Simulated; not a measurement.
# AlCaAg2, r2SCANh: a self-consistent calculation at fixed positions

Program: an electronic-structure code (development build), plane waves with its own PAW datasets. The cell is a known structure type with other elements put in, then strained and with its atoms displaced. It was generated, and needn't be a real material.

## Input

Lengths are in Å, energies in eV and positions fractional. Keys for the starting density, mixing and convergence are left out.

```yaml
crystal:
  lattice:
    - [-0.001956, 3.378436, 3.367745]
    - [3.36548, -0.000548, 3.366337]
    - [3.36824, 3.379788, -0.003308]
  atoms:
    - { symbol: Al, position: [0.066739, 0.925298, 0.993689] }
    - { symbol: Ca, position: [0.525256, 0.504519, 0.503567] }
    - { symbol: Ag, position: [0.332441, 0.219203, 0.265527] }
    - { symbol: Ag, position: [0.71584, 0.752657, 0.78499] }
kpoints:
  mp_grid: { grid: [3, 3, 3], shift: [0, 0, 0] }
magnetization:
  spin_polarized: false
scf:
  occupations: { method: fermi_dirac }
hamiltonian:
  pseudopotentials: { kind: paw }
  xc: r2scanh
basis:
  ecutwfc: 500
```

## Result

The hybrid ran on the mesh above. Its free energy and density were then corrected to a 5×5×5 mesh, by adding the change that an r2SCAN run showed between the two meshes.

- Free energy: -17569.7475 eV per cell, -4392.4369 eV per atom (its zero depends on the PAW datasets)
- Valence electrons: 51
- k-points at the start of the run: 14
- Spin: not polarised

Electrons near each atom are the smooth valence density's integral over a sphere (radii in Å: Al 1.40, Ca 1.40, Ag 1.40). The spheres may overlap, only waves up to 11 Å⁻¹ are summed, and the values aren't ionic charges.

| Atom | Electrons |
|---|---|
| Al 1 | 1.99 |
| Ca 2 | 8.61 |
| Ag 3 | 18.19 |
| Ag 4 | 18.21 |

Long-wave Fourier components of the smooth valence density, as its integral over the cell times exp(-iG·r), in electrons:

| h k l | d, Å | Re | Im |
|---|---|---|---|
| 0 0 1 | 3.897 | -3.87 | -0.09 |
| 1 0 0 | 3.894 | -16.2 | 2.20 |
| 0 1 0 | 3.892 | -2.69 | 0.98 |
| 1 1 1 | 3.891 | 0.22 | 0.23 |
| 1 0 1 | 3.379 | -18.1 | 6.58 |
| 1 1 0 | 3.369 | -19.6 | 0.56 |
| 0 1 1 | 3.368 | -20.1 | 1.99 |
| 0 1 -1 | 2.386 | 24.5 | 5.03 |
| 1 1 2 | 2.386 | 23.3 | -8.61 |
| 1 -1 0 | 2.385 | 22.2 | -4.93 |
| 2 1 1 | 2.385 | 20.3 | -7.96 |
| 1 0 -1 | 2.383 | 23.1 | -0.47 |
| 1 2 1 | 2.380 | 24.6 | -3.76 |
| 1 0 2 | 2.037 | -0.03 | -1.09 |

This state isn't known to be the ground state.
